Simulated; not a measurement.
# In10Tm4, a composed functional: a self-consistent calculation at fixed positions

Program: an electronic-structure code (development build), plane waves with its own PAW datasets. The cell is a slab in vacuum. It was generated, and needn't be a real material.

## Input

Lengths are in Å, energies in eV and positions fractional. Keys for the starting density, mixing and convergence are left out.

```yaml
crystal:
  lattice:
    - [11.331541, 0.0, 0.0]
    - [0.090954, -10.797946, 0.0]
    - [0.0, 0.0, 19.52851144]
  atoms:
    - { symbol: In, position: [0.081448, 0.469931, 0.56314006] }
    - { symbol: In, position: [0.506903, 0.979666, 0.48673567] }
    - { symbol: Tm, position: [0.876849, 0.687551, 0.50701974] }
    - { symbol: Tm, position: [0.749172, 0.157501, 0.530523] }
    - { symbol: Tm, position: [0.199976, 0.319953, 0.45959101] }
    - { symbol: Tm, position: [0.325805, 0.834327, 0.43892084] }
    - { symbol: In, position: [0.008575, 0.206002, 0.56473897] }
    - { symbol: In, position: [0.266128, 0.076194, 0.53568299] }
    - { symbol: In, position: [0.124162, 0.794239, 0.55331891] }
    - { symbol: In, position: [0.815017, 0.930404, 0.43526103] }
    - { symbol: In, position: [0.4749, 0.29774, 0.49489896] }
    - { symbol: In, position: [0.713731, 0.438927, 0.45376935] }
    - { symbol: In, position: [0.563844, 0.698172, 0.48466224] }
    - { symbol: In, position: [0.34411, 0.566814, 0.51951925] }
kpoints:
  mp_grid: { grid: [2, 2, 1], shift: [0.0, 0.5, 0.0] }
magnetization:
  spin_polarized: false
scf:
  occupations: { method: fermi_dirac }
  lower_state_search: "off"
hamiltonian:
  pseudopotentials: { kind: paw }
  xc: { exchange: { rpbe: 0.33, slater: 0.67 }, correlation: pbe }
efield:
  axis: 3
  dipole_correction: true
basis:
  ecutwfc: 420
```

## Result

- Free energy: -105509.3507 eV per cell, -7536.3822 eV per atom (its zero depends on the PAW datasets)
- Energy extrapolated to zero smearing: -105508.4518 eV per cell
- Valence electrons: 222
- k-points at the start of the run: 2
- Spin: not polarised

Electrons near each atom are the smooth valence density's integral over a sphere (radii in Å: In 1.40, Tm 1.40). The spheres may overlap, only waves up to 11 Å⁻¹ are summed, and the values aren't ionic charges.

| Atom | Electrons |
|---|---|
| In 1 | 11.38 |
| In 2 | 11.42 |
| Tm 3 | 20.78 |
| Tm 4 | 20.78 |
| Tm 5 | 20.86 |
| Tm 6 | 20.89 |
| In 7 | 11.39 |
| In 8 | 11.36 |
| In 9 | 11.32 |
| In 10 | 11.34 |
| In 11 | 11.33 |
| In 12 | 11.29 |
| In 13 | 11.36 |
| In 14 | 11.35 |

Long-wave Fourier components of the smooth valence density, as its integral over the cell times exp(-iG·r), in electrons:

| h k l | d, Å | Re | Im |
|---|---|---|---|
| 0 0 1 | 19.529 | -211 | -1.60 |
| 1 0 0 | 11.331 | 2.22 | -14.3 |
| 0 1 0 | 10.798 | 4.12 | 0.13 |
| 1 0 1 | 9.801 | 0.27 | 27.4 |
| 1 0 -1 | 9.801 | -0.97 | -2.27 |
| 0 0 2 | 9.764 | 182 | 2.97 |
| 0 1 1 | 9.450 | 5.30 | -2.74 |
| 0 1 -1 | 9.450 | -11.8 | 2.72 |
| 1 1 0 | 7.850 | -10.9 | 0.31 |
| 1 -1 0 | 7.784 | -11.7 | 10.8 |
| 1 0 2 | 7.397 | -4.87 | -34.3 |
| 1 0 -2 | 7.397 | -4.32 | 18.8 |
| 1 1 1 | 7.284 | 6.49 | 1.27 |
| 1 1 -1 | 7.284 | 16.1 | -3.88 |

This state isn't known to be the ground state.
